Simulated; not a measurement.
# Bi4Tb2, a composed functional: a self-consistent calculation at fixed positions

Program: an electronic-structure code (development build), plane waves with its own PAW datasets. The cell is a known structure type with other elements put in, at an estimated volume. It was generated, and needn't be a real material.

## Input

Lengths are in Å, energies in eV and positions fractional. Keys for the starting density, mixing and convergence are left out.

```yaml
crystal:
  lattice:
    - [0.0, 4.51326433, 4.51326433]
    - [4.51326433, 0.0, 4.51326433]
    - [4.51326433, 4.51326433, 0.0]
  atoms:
    - { symbol: Bi, position: [0.625, 0.625, 0.625] }
    - { symbol: Bi, position: [0.125, 0.625, 0.625] }
    - { symbol: Bi, position: [0.625, 0.625, 0.125] }
    - { symbol: Bi, position: [0.625, 0.125, 0.625] }
    - { symbol: Tb, position: [0.0, 0.0, 0.0] }
    - { symbol: Tb, position: [0.25, 0.25, 0.25] }
kpoints:
  mp_grid: { grid: [4, 4, 4], shift: [0.0, 0.0, 0.0] }
magnetization:
  spin_polarized: false
scf:
  occupations: { method: fermi_dirac }
  lower_state_search: "off"
hamiltonian:
  pseudopotentials: { kind: paw }
  xc:
    exchange: { pbe: { weight: 1.0, kappa: 1.0, mu: 0.2705 } }
    correlation: pbesol
basis:
  ecutwfc: 420
```

## Result

- Free energy: -70070.9542 eV per cell, -11678.4924 eV per atom (its zero depends on the PAW datasets)
- Energy extrapolated to zero smearing: -70070.1803 eV per cell
- Valence electrons: 98
- k-points at the start of the run: 8
- Spin: not polarised

Electrons near each atom are the smooth valence density's integral over a sphere (radii in Å: Bi 1.40, Tb 1.40). The spheres may overlap, only waves up to 11 Å⁻¹ are summed, and the values aren't ionic charges.

| Atom | Electrons |
|---|---|
| Bi 1 | 12.93 |
| Bi 2 | 12.93 |
| Bi 3 | 12.93 |
| Bi 4 | 12.93 |
| Tb 5 | 16.84 |
| Tb 6 | 16.84 |

Long-wave Fourier components of the smooth valence density, as its integral over the cell times exp(-iG·r), in electrons:

| h k l | d, Å | Re | Im |
|---|---|---|---|
| 0 0 1 | 5.212 | -1.13 | 1.13 |
| 0 1 0 | 5.212 | -1.13 | 1.13 |
| 1 0 0 | 5.212 | -1.13 | 1.13 |
| 1 1 1 | 5.212 | -1.13 | -1.13 |
| 1 2 1 | 3.191 | 24.3 | 0.00 |
| 2 1 1 | 3.191 | 24.3 | 0.00 |
| 0 1 -1 | 3.191 | 24.3 | 0.00 |
| 1 0 -1 | 3.191 | 24.3 | 0.00 |
| 1 1 2 | 3.191 | 24.3 | 0.00 |
| 1 -1 0 | 3.191 | 24.3 | 0.00 |
| 0 1 2 | 2.722 | 20.9 | 20.9 |
| 0 2 1 | 2.722 | 20.9 | 20.9 |
| 1 0 2 | 2.722 | 20.9 | 20.9 |
| 1 1 -1 | 2.722 | 20.9 | -20.9 |

A later search on this cell and these settings reached a state 8.0 meV per atom lower, so the state above isn't the ground state.
